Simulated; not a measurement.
# ZrTe, a composed functional: a self-consistent calculation at fixed positions

Program: an electronic-structure code (development build), plane waves with its own PAW datasets. The cell is a known structure type with other elements put in, then strained and with its atoms displaced. It was generated, and needn't be a real material.

## Input

Lengths are in Å, energies in eV and positions fractional. Keys for the starting density, mixing and convergence are left out.

```yaml
crystal:
  lattice:
    - [0.015893, 3.018983, 3.027324]
    - [2.976691, 0.01289, 3.030326]
    - [2.997328, 3.042622, -0.007746]
  atoms:
    - { symbol: Zr, position: [0.028451, 0.978813, 0.010035] }
    - { symbol: Te, position: [0.483753, 0.51717, 0.520683] }
kpoints:
  mp_grid: { grid: [3, 3, 3], shift: [0, 0, 0] }
magnetization:
  spin_polarized: false
scf:
  occupations: { method: cold, width: 0.1745 }
hamiltonian:
  pseudopotentials: { kind: paw }
  xc:
    exchange: pbe
    correlation: pbe
    exx: [{ coeff: 0.215, omega: 0.499 }, { coeff: 0.116 }]
basis:
  ecutwfc: 420
```

## Result

The hybrid ran on the mesh above. Its free energy and density were then corrected to a 5×5×5 mesh, by adding the change that a PBE run showed between the two meshes.

- Free energy: -11169.8595 eV per cell, -5584.9298 eV per atom (its zero depends on the PAW datasets)
- Valence electrons: 28
- k-points at the start of the run: 14
- Spin: not polarised

Electrons near each atom are the smooth valence density's integral over a sphere (radii in Å: Zr 1.40, Te 1.40). The spheres may overlap, only waves up to 11 Å⁻¹ are summed, and the values aren't ionic charges.

| Atom | Electrons |
|---|---|
| Zr 1 | 9.87 |
| Te 2 | 14.26 |

Long-wave Fourier components of the smooth valence density, as the integral over the cell of the density times exp(-iG·r), in electrons:

| h k l | d, Å | Re | Im |
|---|---|---|---|
| 0 0 1 | 3.498 | -3.69 | 0.96 |
| 1 1 1 | 3.486 | -3.71 | 0.70 |
| 0 1 0 | 3.466 | -3.72 | 2.09 |
| 1 0 0 | 3.461 | -3.78 | -2.34 |
| 1 1 0 | 3.033 | 15.4 | -0.33 |
| 1 0 1 | 3.024 | 15.1 | -1.68 |
| 0 1 1 | 2.979 | 14.7 | -1.76 |
| 0 1 -1 | 2.145 | 10.1 | 0.85 |
| 2 1 1 | 2.138 | 9.97 | -1.24 |
| 1 1 2 | 2.135 | 9.78 | -2.32 |
| 1 0 -1 | 2.127 | 9.85 | 1.08 |
| 1 2 1 | 2.123 | 9.83 | -1.48 |
| 1 -1 0 | 2.109 | 9.66 | 0.25 |
| 1 1 -1 | 1.830 | -2.54 | -0.61 |

This state isn't known to be the ground state.
